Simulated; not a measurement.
# Ge2Au2Ag2, a composed functional: a self-consistent calculation at fixed positions

Program: an electronic-structure code (development build), plane waves with its own PAW datasets. The cell is a known structure type with other elements put in, at an estimated volume. It was generated, and needn't be a real material.

## Input

Lengths are in Å, energies in eV and positions fractional. Keys for the starting density, mixing and convergence are left out.

```yaml
crystal:
  lattice:
    - [2.126531, 3.683257, 0.0]
    - [-2.126531, 3.683257, 0.0]
    - [0.0, 0.0, 7.048508]
  atoms:
    - { symbol: Ge, position: [0.3333, 0.3334, 0.825] }
    - { symbol: Ge, position: [0.6666, 0.6667, 0.325] }
    - { symbol: Au, position: [0.3333, 0.3334, 0.25] }
    - { symbol: Au, position: [0.6666, 0.6667, 0.75] }
    - { symbol: Ag, position: [0.0, 0.0, 0.0341] }
    - { symbol: Ag, position: [0.0, 0.0, 0.5341] }
kpoints:
  mp_grid: { grid: [5, 5, 3], shift: [0.0, 0.0, 0.0] }
magnetization:
  spin_polarized: false
scf:
  occupations: { method: fermi_dirac, width: 0.0163 }
  lower_state_search: "off"
hamiltonian:
  pseudopotentials: { kind: paw }
  xc: { exchange: slater, correlation: pbe }
basis:
  ecutwfc: 420
```

## Result

- Free energy: -48714.3687 eV per cell, -8119.0614 eV per atom (its zero depends on the PAW datasets)
- Energy extrapolated to zero smearing: -48714.3666 eV per cell
- Valence electrons: 104
- k-points at the start of the run: 24
- Spin: not polarised

Electrons near each atom are the smooth valence density's integral over a sphere (radii in Å: Ge 1.40, Au 1.40, Ag 1.40). The spheres may overlap, only waves up to 11 Å⁻¹ are summed, and the values aren't ionic charges.

| Atom | Electrons |
|---|---|
| Ge 1 | 13.04 |
| Ge 2 | 13.04 |
| Au 3 | 17.98 |
| Au 4 | 17.98 |
| Ag 5 | 17.96 |
| Ag 6 | 17.96 |

Long-wave Fourier components of the smooth valence density, as its integral over the cell times exp(-iG·r), in electrons:

| h k l | d, Å | Re | Im |
|---|---|---|---|
| 0 1 0 | 3.683 | 4.31 | 0.01 |
| 1 0 0 | 3.683 | 4.31 | -0.01 |
| 1 1 0 | 3.683 | 4.32 | 0.00 |
| 0 0 2 | 3.524 | -13.3 | 5.29 |
| 0 1 1 | 3.264 | -6.13 | -7.86 |
| 0 1 -1 | 3.264 | 6.12 | -7.87 |
| 1 0 1 | 3.264 | -6.12 | -7.87 |
| 1 0 -1 | 3.264 | 6.13 | -7.86 |
| 1 1 1 | 3.264 | 6.13 | 7.87 |
| 1 1 -1 | 3.264 | -6.13 | 7.87 |
| 0 1 2 | 2.546 | 34.8 | -16.1 |
| 0 1 -2 | 2.546 | 34.9 | 16.1 |
| 1 0 2 | 2.546 | 34.9 | -16.1 |
| 1 0 -2 | 2.546 | 34.8 | 16.1 |

This state isn't known to be the ground state.
